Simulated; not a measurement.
# H4B8Co4, r2SCAN: a self-consistent calculation at fixed positions

Program: an electronic-structure code (development build), plane waves with its own PAW datasets. The cell is a known structure type with other elements put in, then strained and with its atoms displaced. It was generated, and needn't be a real material.

## Input

Lengths are in Å, energies in eV and positions fractional. Keys for the starting density, mixing and convergence are left out.

```yaml
crystal:
  lattice:
    - [5.515133, -0.001858, -0.00403]
    - [-0.000959, 2.87259, -0.010533]
    - [-0.005466, -0.027671, 7.524293]
  atoms:
    - { symbol: H, position: [0.134832, 0.256152, 0.130973] }
    - { symbol: H, position: [0.370574, 0.75198, 0.633771] }
    - { symbol: H, position: [0.640873, 0.248853, 0.363402] }
    - { symbol: H, position: [0.867199, 0.741661, 0.866529] }
    - { symbol: B, position: [0.164009, 0.276047, 0.810665] }
    - { symbol: B, position: [0.345106, 0.735221, 0.30283] }
    - { symbol: B, position: [0.674827, 0.251697, 0.690171] }
    - { symbol: B, position: [0.822197, 0.746805, 0.188834] }
    - { symbol: B, position: [0.234421, 0.261621, 0.40413] }
    - { symbol: B, position: [0.253671, 0.751977, 0.904089] }
    - { symbol: B, position: [0.745639, 0.23016, 0.092472] }
    - { symbol: B, position: [0.758835, 0.758295, 0.590886] }
    - { symbol: Co, position: [0.982628, 0.243487, 0.615891] }
    - { symbol: Co, position: [0.503576, 0.751213, 0.116822] }
    - { symbol: Co, position: [0.493748, 0.250909, 0.877715] }
    - { symbol: Co, position: [0.993336, 0.755573, 0.384296] }
kpoints:
  mp_grid: { grid: [3, 6, 3], shift: [0.5, 0.0, 0.0] }
magnetization:
  spin_polarized: false
scf:
  occupations: { method: fermi_dirac }
  lower_state_search: "off"
hamiltonian:
  pseudopotentials: { kind: paw }
  xc: r2scan
basis:
  ecutwfc: 500
```

## Result

- Free energy: -21824.9957 eV per cell, -1364.0622 eV per atom (its zero depends on the PAW datasets)
- Energy extrapolated to zero smearing: -21824.9165 eV per cell
- Valence electrons: 96
- k-points at the start of the run: 28
- Spin: not polarised

Electrons near each atom are the smooth valence density's integral over a sphere (radii in Å: H 0.66, B 1.15, Co 1.39). The spheres may overlap, only waves up to 11 Å⁻¹ are summed, and the values aren't ionic charges.

| Atom | Electrons |
|---|---|
| H 1 | 0.44 |
| H 2 | 0.44 |
| H 3 | 0.45 |
| H 4 | 0.44 |
| B 5 | 3.58 |
| B 6 | 3.61 |
| B 7 | 3.77 |
| B 8 | 3.71 |
| B 9 | 3.26 |
| B 10 | 3.39 |
| B 11 | 3.37 |
| B 12 | 3.53 |
| Co 13 | 18.22 |
| Co 14 | 18.14 |
| Co 15 | 17.98 |
| Co 16 | 17.96 |

Long-wave Fourier components of the smooth valence density, as its integral over the cell times exp(-iG·r), in electrons:

| h k l | d, Å | Re | Im |
|---|---|---|---|
| 0 0 1 | 7.524 | -0.36 | 0.36 |
| 1 0 0 | 5.515 | 0.02 | 2.37 |
| 1 0 -1 | 4.451 | -40.8 | -1.88 |
| 1 0 1 | 4.445 | -40.7 | -2.04 |
| 0 0 2 | 3.762 | 1.99 | -0.04 |
| 1 0 -2 | 3.110 | -7.38 | 0.17 |
| 1 0 2 | 3.106 | 10.2 | 0.43 |
| 0 1 0 | 2.873 | 0.68 | 0.03 |
| 2 0 0 | 2.758 | 40.3 | 4.00 |
| 0 1 -1 | 2.690 | -32.9 | 0.42 |
| 0 1 1 | 2.677 | 31.6 | 0.16 |
| 2 0 -1 | 2.590 | 0.11 | -2.46 |
| 2 0 1 | 2.588 | -0.65 | -2.28 |
| 1 -1 0 | 2.548 | 0.74 | 0.75 |

This state isn't known to be the ground state.
